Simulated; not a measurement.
# Co3NP, a composed functional: a self-consistent calculation at fixed positions

Program: an electronic-structure code (development build), plane waves with its own PAW datasets. The cell is a known structure type with other elements put in, at an estimated volume. It was generated, and needn't be a real material.

## Input

Lengths are in Å, energies in eV and positions fractional. Keys for the starting density, mixing and convergence are left out.

```yaml
crystal:
  lattice:
    - [3.91776713, 0.0, 0.0]
    - [0.0, 3.91776713, 0.0]
    - [0.0, 0.0, 3.91776713]
  atoms:
    - { symbol: Co, position: [0.0, 0.5, 0.5] }
    - { symbol: Co, position: [0.5, 0.0, 0.5] }
    - { symbol: Co, position: [0.5, 0.5, 0.0] }
    - { symbol: "N", position: [0.5, 0.5, 0.5] }
    - { symbol: P, position: [0.0, 0.0, 0.0] }
kpoints:
  mp_grid: { grid: [5, 5, 5], shift: [0.0, 0.0, 0.0] }
magnetization:
  spin_polarized: false
scf:
  occupations: { method: tetrahedron }
  lower_state_search: "off"
hamiltonian:
  pseudopotentials: { kind: paw }
  xc: { exchange: { rpw86: 0.39, rpbe: 0.61 }, correlation: pbe }
basis:
  ecutwfc: 420
```

## Result

- Free energy: -16565.9911 eV per cell, -3313.1982 eV per atom (its zero depends on the PAW datasets)
- Valence electrons: 61
- k-points at the start of the run: 10
- Spin: not polarised

Electrons near each atom are the smooth valence density's integral over a sphere (radii in Å: Co 1.39, N 1.02, P 1.39). The spheres may overlap, only waves up to 11 Å⁻¹ are summed, and the values aren't ionic charges.

| Atom | Electrons |
|---|---|
| Co 1 | 16.83 |
| Co 2 | 16.83 |
| Co 3 | 16.83 |
| N 4 | 5.01 |
| P 5 | 4.22 |

Long-wave Fourier components of the smooth valence density, as its integral over the cell times exp(-iG·r), in electrons:

| h k l | d, Å | Re | Im |
|---|---|---|---|
| 0 0 1 | 3.918 | -15.3 | 0.00 |
| 0 1 0 | 3.918 | -15.3 | 0.00 |
| 1 0 0 | 3.918 | -15.3 | 0.00 |
| 0 1 1 | 2.770 | -7.60 | 0.00 |
| 0 1 -1 | 2.770 | -7.60 | 0.00 |
| 1 0 1 | 2.770 | -7.60 | 0.00 |
| 1 0 -1 | 2.770 | -7.60 | 0.00 |
| 1 1 0 | 2.770 | -7.60 | 0.00 |
| 1 -1 0 | 2.770 | -7.60 | 0.00 |
| 1 1 1 | 2.262 | 29.9 | 0.00 |
| 1 1 -1 | 2.262 | 29.9 | 0.00 |
| 1 -1 1 | 2.262 | 29.9 | 0.00 |
| 1 -1 -1 | 2.262 | 29.9 | 0.00 |
| 0 0 2 | 1.959 | 30.5 | 0.00 |

This state isn't known to be the ground state.
